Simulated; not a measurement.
# Pr2N2CoCl2, RPBE: a self-consistent calculation at fixed positions

Program: an electronic-structure code (development build), plane waves with its own PAW datasets. The cell is a stack of two films. It was generated, and needn't be a real material.

## Input

Lengths are in Å, energies in eV and positions fractional. Keys for the starting density, mixing and convergence are left out.

```yaml
crystal:
  lattice:
    - [3.592374, -0.01668, 0.00492]
    - [-0.026249, 5.626593, 0.021808]
    - [0.00916, 0.025801, 6.727791]
  atoms:
    - { symbol: Pr, position: [0.384576, 0.261671, 0.158892] }
    - { symbol: Pr, position: [0.964247, 0.765931, 0.384892] }
    - { symbol: "N", position: [0.450924, 0.784148, 0.133194] }
    - { symbol: "N", position: [0.960429, 0.2684, 0.420623] }
    - { symbol: Co, position: [0.409687, 0.674549, 0.658647] }
    - { symbol: Cl, position: [0.879556, 0.533211, 0.906535] }
    - { symbol: Cl, position: [0.441834, 0.997086, 0.875817] }
kpoints:
  mp_grid: { grid: [5, 3, 3], shift: [0.0, 0.0, 0.5] }
magnetization:
  spin_polarized: false
scf:
  occupations: { method: fermi_dirac, width: 0.0147 }
  lower_state_search: "off"
hamiltonian:
  pseudopotentials: { kind: paw }
  xc: rpbe
basis:
  ecutwfc: 420
```

## Result

- Free energy: -21957.1033 eV per cell, -3136.7290 eV per atom (its zero depends on the PAW datasets)
- Energy extrapolated to zero smearing: -21957.0951 eV per cell
- Valence electrons: 67
- k-points at the start of the run: 23
- Spin: not polarised

Electrons near each atom are the smooth valence density's integral over a sphere (radii in Å: Pr 1.40, N 1.02, Co 1.39, Cl 1.28). The spheres may overlap, only waves up to 11 Å⁻¹ are summed, and the values aren't ionic charges.

| Atom | Electrons |
|---|---|
| Pr 1 | 10.55 |
| Pr 2 | 10.57 |
| N 3 | 4.61 |
| N 4 | 4.53 |
| Co 5 | 16.44 |
| Cl 6 | 6.28 |
| Cl 7 | 6.35 |

Long-wave Fourier components of the smooth valence density, as its integral over the cell times exp(-iG·r), in electrons:

| h k l | d, Å | Re | Im |
|---|---|---|---|
| 0 0 1 | 6.728 | -2.53 | -0.76 |
| 0 1 0 | 5.626 | -6.22 | 14.8 |
| 0 1 1 | 4.332 | -8.68 | -15.5 |
| 0 1 -1 | 4.300 | 14.9 | -5.03 |
| 1 0 0 | 3.592 | -10.6 | -9.21 |
| 0 0 2 | 3.364 | -4.05 | -4.35 |
| 1 0 1 | 3.172 | -3.97 | -8.90 |
| 1 0 -1 | 3.165 | -8.76 | 9.60 |
| 1 -1 0 | 3.041 | -3.70 | 5.30 |
| 1 1 0 | 3.015 | 1.26 | -6.35 |
| 0 1 2 | 2.897 | 6.29 | 1.90 |
| 0 1 -2 | 2.877 | -4.50 | -8.63 |
| 0 2 0 | 2.813 | -17.5 | -7.30 |
| 1 -1 -1 | 2.773 | 8.27 | -2.34 |

This state isn't known to be the ground state.
